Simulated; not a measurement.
# Si2CaSb2, PBE: a self-consistent calculation at fixed positions

Program: an electronic-structure code (development build), plane waves with its own PAW datasets. The cell is a known structure type with other elements put in, at an estimated volume. It was generated, and needn't be a real material.

## Input

Lengths are in Å, energies in eV and positions fractional. Keys for the starting density, mixing and convergence are left out.

```yaml
crystal:
  lattice:
    - [4.514748, 0.0, 0.0]
    - [-2.257374, 3.909888, 0.0]
    - [0.0, 0.0, 7.587949]
  atoms:
    - { symbol: Si, position: [0.3333, 0.6667, 0.6307] }
    - { symbol: Si, position: [0.6667, 0.3333, 0.3693] }
    - { symbol: Ca, position: [0.0, 0.0, 0.0] }
    - { symbol: Sb, position: [0.3333, 0.6667, 0.2571] }
    - { symbol: Sb, position: [0.6667, 0.3333, 0.7429] }
kpoints:
  mp_grid: { grid: [5, 5, 3], shift: [0.0, 0.0, 0.0] }
magnetization:
  spin_polarized: false
scf:
  occupations: { method: gaussian, width: 0.1121 }
  lower_state_search: "off"
hamiltonian:
  pseudopotentials: { kind: paw }
  xc: pbe
basis:
  ecutwfc: 420
```

## Result

- Free energy: -16056.6609 eV per cell, -3211.3322 eV per atom (its zero depends on the PAW datasets)
- Energy extrapolated to zero smearing: -16056.6551 eV per cell
- Valence electrons: 48
- k-points at the start of the run: 24
- Spin: not polarised

Electrons near each atom are the smooth valence density's integral over a sphere (radii in Å: Si 1.40, Ca 1.40, Sb 1.40). The spheres may overlap, only waves up to 11 Å⁻¹ are summed, and the values aren't ionic charges.

| Atom | Electrons |
|---|---|
| Si 1 | 3.06 |
| Si 2 | 3.06 |
| Ca 3 | 8.41 |
| Sb 4 | 13.18 |
| Sb 5 | 13.18 |

Long-wave Fourier components of the smooth valence density, as its integral over the cell times exp(-iG·r), in electrons:

| h k l | d, Å | Re | Im |
|---|---|---|---|
| 0 0 1 | 7.588 | 3.16 | 0.00 |
| 0 1 0 | 3.910 | -5.83 | 0.00 |
| 1 0 0 | 3.910 | -5.83 | 0.00 |
| 1 -1 0 | 3.910 | -5.84 | 0.00 |
| 0 0 2 | 3.794 | -14.6 | 0.00 |
| 0 1 1 | 3.476 | 22.9 | 0.00 |
| 0 1 -1 | 3.476 | -7.64 | 0.00 |
| 1 0 1 | 3.476 | -7.64 | 0.00 |
| 1 0 -1 | 3.476 | 22.9 | 0.00 |
| 1 -1 1 | 3.476 | 22.9 | 0.00 |
| 1 -1 -1 | 3.476 | -7.64 | 0.00 |
| 0 1 2 | 2.723 | 13.3 | 0.00 |
| 0 1 -2 | 2.723 | 13.2 | 0.00 |
| 1 0 2 | 2.723 | 13.2 | 0.00 |

This state isn't known to be the ground state.
